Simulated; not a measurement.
# BaCrO3, r2SCAN: a self-consistent calculation at fixed positions

Program: an electronic-structure code (development build), plane waves with its own PAW datasets. The cell is a known structure type with other elements put in, at an estimated volume. It was generated, and needn't be a real material.

## Input

Lengths are in Å, energies in eV and positions fractional. Keys for the starting density, mixing and convergence are left out.

```yaml
crystal:
  lattice:
    - [3.99555807, 0.0, 0.0]
    - [0.01094746, 3.99553891, 0.0]
    - [0.01094746, 0.01091722, 3.99552883]
  atoms:
    - { symbol: Ba, position: [0.0, 0.0, 0.0] }
    - { symbol: Cr, position: [0.4853, 0.4853, 0.4853] }
    - { symbol: O, position: [0.5088, 0.5088, 0.0185] }
    - { symbol: O, position: [0.0185, 0.5088, 0.5088] }
    - { symbol: O, position: [0.5088, 0.0185, 0.5088] }
kpoints:
  mp_grid: { grid: [5, 5, 5], shift: [0.0, 0.0, 0.0] }
magnetization:
  spin_polarized: false
scf:
  occupations: { method: methfessel_paxton, width: 0.2786 }
  lower_state_search: "off"
hamiltonian:
  pseudopotentials: { kind: paw }
  xc: r2scan
basis:
  ecutwfc: 500
```

## Result

- Free energy: -11057.0357 eV per cell, -2211.4071 eV per atom (its zero depends on the PAW datasets)
- Energy extrapolated to zero smearing: -11057.0470 eV per cell
- Valence electrons: 42
- k-points at the start of the run: 19
- Spin: not polarised

Electrons near each atom are the smooth valence density's integral over a sphere (radii in Å: Ba 1.40, Cr 1.40, O 0.95). The spheres may overlap, only waves up to 11 Å⁻¹ are summed, and the values aren't ionic charges.

| Atom | Electrons |
|---|---|
| Ba 1 | 7.43 |
| Cr 2 | 14.16 |
| O 3 | 5.69 |
| O 4 | 5.69 |
| O 5 | 5.69 |

Long-wave Fourier components of the smooth valence density, as the integral over the cell of the density times exp(-iG·r), in electrons:

| h k l | d, Å | Re | Im |
|---|---|---|---|
| 0 1 0 | 3.995 | -10.6 | -1.03 |
| 1 0 0 | 3.995 | -10.6 | -1.03 |
| 0 0 1 | 3.995 | -10.6 | -1.03 |
| 1 0 1 | 2.829 | 7.50 | 2.67 |
| 1 1 0 | 2.829 | 7.50 | 2.67 |
| 0 1 1 | 2.829 | 7.50 | 2.67 |
| 1 -1 0 | 2.821 | 7.54 | 0.00 |
| 0 1 -1 | 2.821 | 7.54 | 0.00 |
| 1 0 -1 | 2.821 | 7.54 | 0.00 |
| 1 1 1 | 2.313 | 5.12 | -4.59 |
| 1 1 -1 | 2.305 | 5.05 | -1.54 |
| 1 -1 -1 | 2.305 | 5.05 | 1.54 |
| 1 -1 1 | 2.305 | 5.05 | -1.54 |
| 0 2 0 | 1.998 | 16.2 | -0.16 |

This state isn't known to be the ground state. Spin polarisation was switched off, and a magnetic state may lie much lower.
